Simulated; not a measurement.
# Rh4Tb2Si4, PBE: a self-consistent calculation at fixed positions

Program: an electronic-structure code (development build), plane waves with its own PAW datasets. The cell matches entry 1537997 of the Crystallography Open Database, at 1.042 times its volume per atom.

## Input

Lengths are in Å, energies in eV and positions fractional. Keys for the starting density, mixing and convergence are left out.

```yaml
crystal:
  lattice:
    - [0.0, 4.09344424, 0.0]
    - [2.04672212, -2.04672212, 5.0445591]
    - [-4.09344424, 0.0, 10.08911821]
  atoms:
    - { symbol: Rh, position: [0.125, 0.25, 0.625], spin: 1.0 }
    - { symbol: Rh, position: [0.625, 0.25, 0.125], spin: -1.0 }
    - { symbol: Rh, position: [0.375, 0.75, 0.875], spin: 1.0 }
    - { symbol: Rh, position: [0.875, 0.75, 0.375], spin: -1.0 }
    - { symbol: Tb, position: [0.0, 0.0, 0.0], spin: 6.0 }
    - { symbol: Tb, position: [0.5, 0.0, 0.5], spin: -6.0 }
    - { symbol: Si, position: [0.1885, 0.377, 0.1885] }
    - { symbol: Si, position: [0.6885, 0.377, 0.6885] }
    - { symbol: Si, position: [0.3115, 0.623, 0.3115] }
    - { symbol: Si, position: [0.8115, 0.623, 0.8115] }
kpoints:
  mp_grid: { grid: [5, 5, 3], shift: [0.0, 0.5, 0.5] }
magnetization:
  spin_polarized: true
scf:
  occupations: { method: fermi_dirac }
hamiltonian:
  pseudopotentials: { kind: paw }
  xc: pbe
basis:
  ecutwfc: 420
```

## Result

- Free energy: -48053.4242 eV per cell, -4805.3424 eV per atom (its zero depends on the PAW datasets)
- Energy extrapolated to zero smearing: -48053.1933 eV per cell
- Valence electrons: 122
- k-points at the start of the run: 24
- Spin: collinear
- Total spin moment of the cell: about 0.0 μB

Electrons near each atom are the smooth valence density's integral over a sphere (radii in Å: Rh 1.40, Tb 1.40, Si 1.40). The spheres may overlap, only waves up to 11 Å⁻¹ are summed, and the values aren't ionic charges. The spin moments are the program's own, from other spheres that don't overlap.

| Atom | Electrons | Spin moment, μB |
|---|---|---|
| Rh 1 | 16.52 | -0.01 |
| Rh 2 | 16.52 | 0.01 |
| Rh 3 | 16.52 | 0.01 |
| Rh 4 | 16.52 | -0.01 |
| Tb 5 | 16.72 | 5.86 |
| Tb 6 | 16.72 | -5.86 |
| Si 7 | 3.81 | 0.00 |
| Si 8 | 3.81 | 0.00 |
| Si 9 | 3.81 | 0.00 |
| Si 10 | 3.81 | 0.00 |

Long-wave Fourier components of the smooth valence density, as its integral over the cell times exp(-iG·r), in electrons:

| h k l | d, Å | Re | Im |
|---|---|---|---|
| 0 1 2 | 5.045 | -26.1 | 0.00 |
| 0 0 2 | 3.793 | 21.8 | 0.00 |
| 1 0 1 | 3.793 | 21.8 | 0.00 |
| 1 -1 -1 | 3.793 | 21.8 | 0.00 |
| 0 1 0 | 3.793 | 21.8 | 0.00 |
| 1 0 -1 | 2.894 | -15.4 | 0.00 |
| 1 -1 1 | 2.894 | -15.4 | 0.00 |
| 0 1 4 | 2.599 | 22.1 | 0.00 |
| 1 1 3 | 2.599 | 22.1 | 0.00 |
| 1 -2 -3 | 2.599 | 22.1 | 0.00 |
| 0 2 2 | 2.599 | 22.1 | 0.00 |
| 0 2 4 | 2.522 | 53.4 | 0.00 |
| 1 0 3 | 2.511 | 55.6 | 0.00 |
| 1 -1 -3 | 2.511 | 55.6 | 0.00 |

This state isn't known to be the ground state. An open f shell has many self-consistent states, and a run often ends in a higher one.
